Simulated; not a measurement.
# Cs, HSE06: a self-consistent calculation at fixed positions

Program: an electronic-structure code (development build), plane waves with its own PAW datasets. The cell is a known structure type with other elements put in, at an estimated volume. It was generated, and needn't be a real material.

## Input

Lengths are in Å, energies in eV and positions fractional. Keys for the starting density, mixing and convergence are left out.

```yaml
crystal:
  lattice:
    - [0.0, 2.818963, 2.818963]
    - [2.818963, 0.0, 2.818963]
    - [2.818963, 2.818963, 0.0]
  atoms:
    - { symbol: Cs, position: [0.0, 0.0, 0.0] }
kpoints:
  mp_grid: { grid: [3, 3, 3], shift: [0, 0, 0] }
magnetization:
  spin_polarized: false
scf:
  occupations: { method: gaussian, width: 0.1421 }
hamiltonian:
  pseudopotentials: { kind: paw }
  xc: hse06
basis:
  ecutwfc: 420
```

## Result

The hybrid ran on the mesh above. Its free energy and density were then corrected to a 6×6×6 mesh, by adding the change that a PBE run showed between the two meshes.

- Free energy: -5674.7385 eV per cell, -5674.7385 eV per atom (its zero depends on the PAW datasets)
- Valence electrons: 9
- k-points at the start of the run: 4
- Spin: not polarised

Electrons near each atom are the smooth valence density's integral over a sphere (radii in Å: Cs 1.40). The spheres may overlap, only waves up to 11 Å⁻¹ are summed, and the values aren't ionic charges.

| Atom | Electrons |
|---|---|
| Cs 1 | 6.72 |

Long-wave Fourier components of the smooth valence density, as its integral over the cell times exp(-iG·r), in electrons:

| h k l | d, Å | Re | Im |
|---|---|---|---|
| 0 0 1 | 3.255 | 3.38 | 0.00 |
| 0 1 0 | 3.255 | 3.38 | 0.00 |
| 1 0 0 | 3.255 | 3.38 | 0.00 |
| 1 1 1 | 3.255 | 3.38 | 0.00 |
| 0 1 1 | 2.819 | 2.62 | 0.00 |
| 1 0 1 | 2.819 | 2.62 | 0.00 |
| 1 1 0 | 2.819 | 2.62 | 0.00 |
| 0 1 -1 | 1.993 | 0.59 | 0.00 |
| 1 0 -1 | 1.993 | 0.59 | 0.00 |
| 1 1 2 | 1.993 | 0.59 | 0.00 |
| 1 -1 0 | 1.993 | 0.59 | 0.00 |
| 1 2 1 | 1.993 | 0.59 | 0.00 |
| 2 1 1 | 1.993 | 0.59 | 0.00 |
| 0 1 2 | 1.700 | -0.03 | 0.00 |

This state isn't known to be the ground state.
